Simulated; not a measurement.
# Co2Pr2Al, r2SCAN: a self-consistent calculation at fixed positions

Program: an electronic-structure code (development build), plane waves with its own PAW datasets. The cell matches entry 8104101 of the Crystallography Open Database, at 1.006 times its volume per atom.

## Input

Lengths are in Å, energies in eV and positions fractional. Keys for the starting density, mixing and convergence are left out.

```yaml
crystal:
  lattice:
    - [-2.08368667, 2.79197582, 4.3785876]
    - [2.08368667, -2.79197582, 4.3785876]
    - [2.08368667, 2.79197582, -4.3785876]
  atoms:
    - { symbol: Co, position: [0.7307, 0.5, 0.2307], spin: 3.0 }
    - { symbol: Co, position: [0.2693, 0.5, 0.7693], spin: -3.0 }
    - { symbol: Pr, position: [0.29762, 0.79762, 0.5], spin: 2.0 }
    - { symbol: Pr, position: [0.70238, 0.20238, 0.5], spin: -2.0 }
    - { symbol: Al, position: [0.0, 0.0, 0.0] }
kpoints:
  mp_grid: { grid: [4, 5, 5], shift: [0.5, 0.0, 0.5] }
magnetization:
  spin_polarized: true
scf:
  occupations: { method: fermi_dirac }
hamiltonian:
  pseudopotentials: { kind: paw }
  xc: r2scan
basis:
  ecutwfc: 500
```

## Result

- Free energy: -24701.7511 eV per cell, -4940.3502 eV per atom (its zero depends on the PAW datasets)
- Energy extrapolated to zero smearing: -24701.6523 eV per cell
- Valence electrons: 63
- k-points at the start of the run: 50
- Spin: collinear
- Total spin moment of the cell: about -3.0 μB

Electrons near each atom are the smooth valence density's integral over a sphere (radii in Å: Co 1.39, Pr 1.40, Al 1.40). The spheres may overlap, only waves up to 11 Å⁻¹ are summed, and the values aren't ionic charges. The spin moments are the program's own, from other spheres that don't overlap.

| Atom | Electrons | Spin moment, μB |
|---|---|---|
| Co 1 | 16.61 | 1.35 |
| Co 2 | 16.61 | 1.35 |
| Pr 3 | 10.50 | -2.28 |
| Pr 4 | 10.50 | -2.28 |
| Al 5 | 2.17 | -0.01 |

Long-wave Fourier components of the smooth valence density, as the integral over the cell of the density times exp(-iG·r), in electrons:

| h k l | d, Å | Re | Im |
|---|---|---|---|
| 0 1 -1 | 4.708 | -7.27 | 0.00 |
| 1 0 0 | 4.708 | -7.27 | 0.00 |
| 1 1 -1 | 4.379 | 16.9 | 0.00 |
| 0 1 0 | 3.763 | -22.5 | 0.00 |
| 1 0 -1 | 3.763 | -22.5 | 0.00 |
| 0 0 1 | 3.340 | -8.92 | 0.00 |
| 1 -1 0 | 3.340 | -8.92 | 0.00 |
| 1 -1 1 | 2.792 | -13.0 | 0.00 |
| 0 2 -1 | 2.655 | 10.7 | 0.00 |
| 1 1 0 | 2.655 | 10.8 | 0.00 |
| 1 1 -2 | 2.655 | 10.8 | 0.00 |
| 2 0 -1 | 2.655 | 10.8 | 0.00 |
| 1 2 -2 | 2.587 | 4.29 | 0.00 |
| 2 1 -1 | 2.587 | 4.29 | 0.00 |

This state isn't known to be the ground state. An open f shell has many self-consistent states, and a run often ends in a higher one.
